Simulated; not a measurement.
# O4H2Cs2, PBEsol with spin-orbit coupling: a self-consistent calculation at fixed positions

Program: an electronic-structure code (development build), plane waves with its own PAW datasets. The cell is a known structure type with other elements put in, at an estimated volume. It was generated, and needn't be a real material.

## Input

Lengths are in Å, energies in eV and positions fractional. Keys for the starting density, mixing and convergence are left out.

```yaml
crystal:
  lattice:
    - [0.0, 3.90939, 3.90939]
    - [3.90939, 0.0, 3.90939]
    - [3.90939, 3.90939, 0.0]
  atoms:
    - { symbol: O, position: [0.125, 0.125, 0.125] }
    - { symbol: O, position: [0.625, 0.125, 0.125] }
    - { symbol: O, position: [0.125, 0.125, 0.625] }
    - { symbol: O, position: [0.125, 0.625, 0.125] }
    - { symbol: H, position: [0.0, 0.0, 0.0] }
    - { symbol: H, position: [0.25, 0.25, 0.25] }
    - { symbol: Cs, position: [0.5, 0.5, 0.5] }
    - { symbol: Cs, position: [0.75, 0.75, 0.75] }
kpoints:
  mp_grid: { grid: [4, 4, 4], shift: [0.0, 0.0, 0.0] }
magnetization:
  noncollinear: true
  spin_orbit: true
scf:
  occupations: { method: fermi_dirac, width: 0.1294 }
hamiltonian:
  pseudopotentials: { kind: paw_fr }
  xc: pbesol
basis:
  ecutwfc: 420
```

## Result

- Free energy: -13443.8576 eV per cell, -1680.4822 eV per atom (its zero depends on the PAW datasets)
- Energy extrapolated to zero smearing: -13443.5774 eV per cell
- Valence electrons: 44
- k-points at the start of the run: 8
- Spin: spinor wavefunctions, with every site's spin moment under 0.01 μB

Electrons near each atom are the smooth valence density's integral over a sphere (radii in Å: O 0.95, H 0.66, Cs 1.40). The spheres may overlap, only waves up to 11 Å⁻¹ are summed, and the values aren't ionic charges.

| Atom | Electrons |
|---|---|
| O 1 | 5.28 |
| O 2 | 5.28 |
| O 3 | 5.28 |
| O 4 | 5.28 |
| H 5 | 0.40 |
| H 6 | 0.40 |
| Cs 7 | 6.72 |
| Cs 8 | 6.72 |

Long-wave Fourier components of the smooth valence density, as its integral over the cell times exp(-iG·r), in electrons:

| h k l | d, Å | Re | Im |
|---|---|---|---|
| 0 0 1 | 4.514 | 2.82 | -2.82 |
| 0 1 0 | 4.514 | 2.82 | -2.82 |
| 1 0 0 | 4.514 | 2.82 | -2.82 |
| 1 1 1 | 4.514 | 2.82 | 2.82 |
| 0 1 -1 | 2.764 | 5.69 | 0.00 |
| 1 0 -1 | 2.764 | 5.69 | 0.00 |
| 1 1 2 | 2.764 | 5.69 | 0.00 |
| 1 2 1 | 2.764 | 5.69 | 0.00 |
| 1 -1 0 | 2.764 | 5.69 | 0.00 |
| 2 1 1 | 2.764 | 5.69 | 0.00 |
| 0 1 2 | 2.357 | -6.20 | -6.20 |
| 0 2 1 | 2.357 | -6.20 | -6.20 |
| 1 0 2 | 2.357 | -6.20 | -6.20 |
| 1 1 -1 | 2.357 | -6.20 | 6.20 |

A later search on this cell and these settings reached a state 98 meV per atom lower, so the state above isn't the ground state.
